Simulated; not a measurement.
# TeZn, a composed functional: a self-consistent calculation at fixed positions

Program: an electronic-structure code (development build), plane waves with its own PAW datasets. The cell matches entry 1010535 of the Crystallography Open Database, at 1.019 times its volume per atom.

## Input

Lengths are in Å, energies in eV and positions fractional. Keys for the starting density, mixing and convergence are left out.

```yaml
crystal:
  lattice:
    - [0.0, 3.054402, 3.054402]
    - [3.054402, 0.0, 3.054402]
    - [3.054402, 3.054402, 0.0]
  atoms:
    - { symbol: Te, position: [0.0, 0.0, 0.0] }
    - { symbol: Zn, position: [0.5, 0.5, 0.5] }
kpoints:
  mp_grid: { grid: [3, 3, 3], shift: [0, 0, 0] }
magnetization:
  spin_polarized: false
scf:
  occupations: { method: fermi_dirac }
hamiltonian:
  pseudopotentials: { kind: paw }
  xc: { preset: r2scan0, exx: 0.109 }
basis:
  ecutwfc: 500
```

## Result

The hybrid ran on the mesh above. Its free energy and density were then corrected to a 5×5×5 mesh, by adding the change that an r2SCAN run showed between the two meshes.

- Free energy: -10319.9860 eV per cell, -5159.9930 eV per atom (its zero depends on the PAW datasets)
- Valence electrons: 28
- k-points at the start of the run: 4
- Spin: not polarised

Electrons near each atom are the smooth valence density's integral over a sphere (radii in Å: Te 1.40, Zn 1.40). The spheres may overlap, only waves up to 11 Å⁻¹ are summed, and the values aren't ionic charges.

| Atom | Electrons |
|---|---|
| Te 1 | 14.08 |
| Zn 2 | 10.68 |

Long-wave Fourier components of the smooth valence density, as the integral over the cell of the density times exp(-iG·r), in electrons:

| h k l | d, Å | Re | Im |
|---|---|---|---|
| 0 0 1 | 3.527 | 1.67 | 0.00 |
| 0 1 0 | 3.527 | 1.67 | 0.00 |
| 1 0 0 | 3.527 | 1.67 | 0.00 |
| 1 1 1 | 3.527 | 1.67 | 0.00 |
| 0 1 1 | 3.054 | 18.0 | 0.00 |
| 1 0 1 | 3.054 | 18.0 | 0.00 |
| 1 1 0 | 3.054 | 18.0 | 0.00 |
| 0 1 -1 | 2.160 | 13.4 | 0.00 |
| 1 0 -1 | 2.160 | 13.4 | 0.00 |
| 1 1 2 | 2.160 | 13.4 | 0.00 |
| 1 2 1 | 2.160 | 13.4 | 0.00 |
| 1 -1 0 | 2.160 | 13.4 | 0.00 |
| 2 1 1 | 2.160 | 13.4 | 0.00 |
| 1 1 -1 | 1.842 | -0.76 | 0.00 |

This state isn't known to be the ground state.
